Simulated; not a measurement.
# F6Cs2Zn2, a composed functional: a self-consistent calculation at fixed positions

Program: an electronic-structure code (development build), plane waves with its own PAW datasets. The cell is a known structure type with other elements put in, at an estimated volume. It was generated, and needn't be a real material.

## Input

Lengths are in Å, energies in eV and positions fractional. Keys for the starting density, mixing and convergence are left out.

```yaml
crystal:
  lattice:
    - [5.535288, 0.0, 0.0]
    - [0.0, 6.446452, 0.0]
    - [-2.628537, 0.0, 8.104247]
  atoms:
    - { symbol: F, position: [0.907, 0.25, 0.6392] }
    - { symbol: F, position: [0.093, 0.75, 0.3608] }
    - { symbol: Cs, position: [0.1822, 0.75, 0.769] }
    - { symbol: Cs, position: [0.8178, 0.25, 0.231] }
    - { symbol: F, position: [0.6969, 0.4513, 0.8276] }
    - { symbol: F, position: [0.3031, 0.9513, 0.1724] }
    - { symbol: F, position: [0.3031, 0.5487, 0.1724] }
    - { symbol: F, position: [0.6969, 0.0487, 0.8276] }
    - { symbol: Zn, position: [0.761, 0.25, 0.7614] }
    - { symbol: Zn, position: [0.239, 0.75, 0.2386] }
kpoints:
  mp_grid: { grid: [2, 2, 2], shift: [0, 0, 0] }
magnetization:
  spin_polarized: false
scf:
  occupations: { method: fermi_dirac }
hamiltonian:
  pseudopotentials: { kind: paw }
  xc:
    exchange: pbe
    correlation: pbe
    exx: { coeff: 0.273, omega: 0.216 }
basis:
  ecutwfc: 420
```

## Result

The hybrid ran on the mesh above. Its free energy and density were then corrected to a 4×3×3 mesh, by adding the change that a PBE run showed between the two meshes.

- Free energy: -22834.5837 eV per cell, -2283.4584 eV per atom (its zero depends on the PAW datasets)
- Valence electrons: 84
- k-points at the start of the run: 8
- Spin: not polarised

Electrons near each atom are the smooth valence density's integral over a sphere (radii in Å: F 0.96, Cs 1.40, Zn 1.40). The spheres may overlap, only waves up to 11 Å⁻¹ are summed, and the values aren't ionic charges.

| Atom | Electrons |
|---|---|
| F 1 | 7.00 |
| F 2 | 7.00 |
| Cs 3 | 6.66 |
| Cs 4 | 6.66 |
| F 5 | 7.00 |
| F 6 | 7.00 |
| F 7 | 7.00 |
| F 8 | 7.00 |
| Zn 9 | 16.90 |
| Zn 10 | 16.90 |

Long-wave Fourier components of the smooth valence density, as its integral over the cell times exp(-iG·r), in electrons:

| h k l | d, Å | Re | Im |
|---|---|---|---|
| 0 0 1 | 8.104 | 7.50 | 0.00 |
| 1 0 0 | 5.265 | 8.77 | 0.00 |
| 1 0 -1 | 5.210 | 26.9 | 0.00 |
| 0 1 1 | 5.045 | 25.9 | 0.00 |
| 0 1 -1 | 5.045 | -25.9 | 0.00 |
| 1 1 0 | 4.078 | 41.8 | 0.00 |
| 1 -1 0 | 4.078 | -41.8 | 0.00 |
| 1 1 -1 | 4.052 | -2.08 | 0.00 |
| 1 -1 -1 | 4.052 | 2.08 | 0.00 |
| 0 0 2 | 4.052 | -44.4 | 0.00 |
| 1 0 1 | 3.900 | -46.7 | 0.00 |
| 1 0 -2 | 3.833 | 11.4 | 0.00 |
| 0 1 2 | 3.431 | -5.12 | 0.00 |
| 0 1 -2 | 3.431 | 5.12 | 0.00 |

This state isn't known to be the ground state.
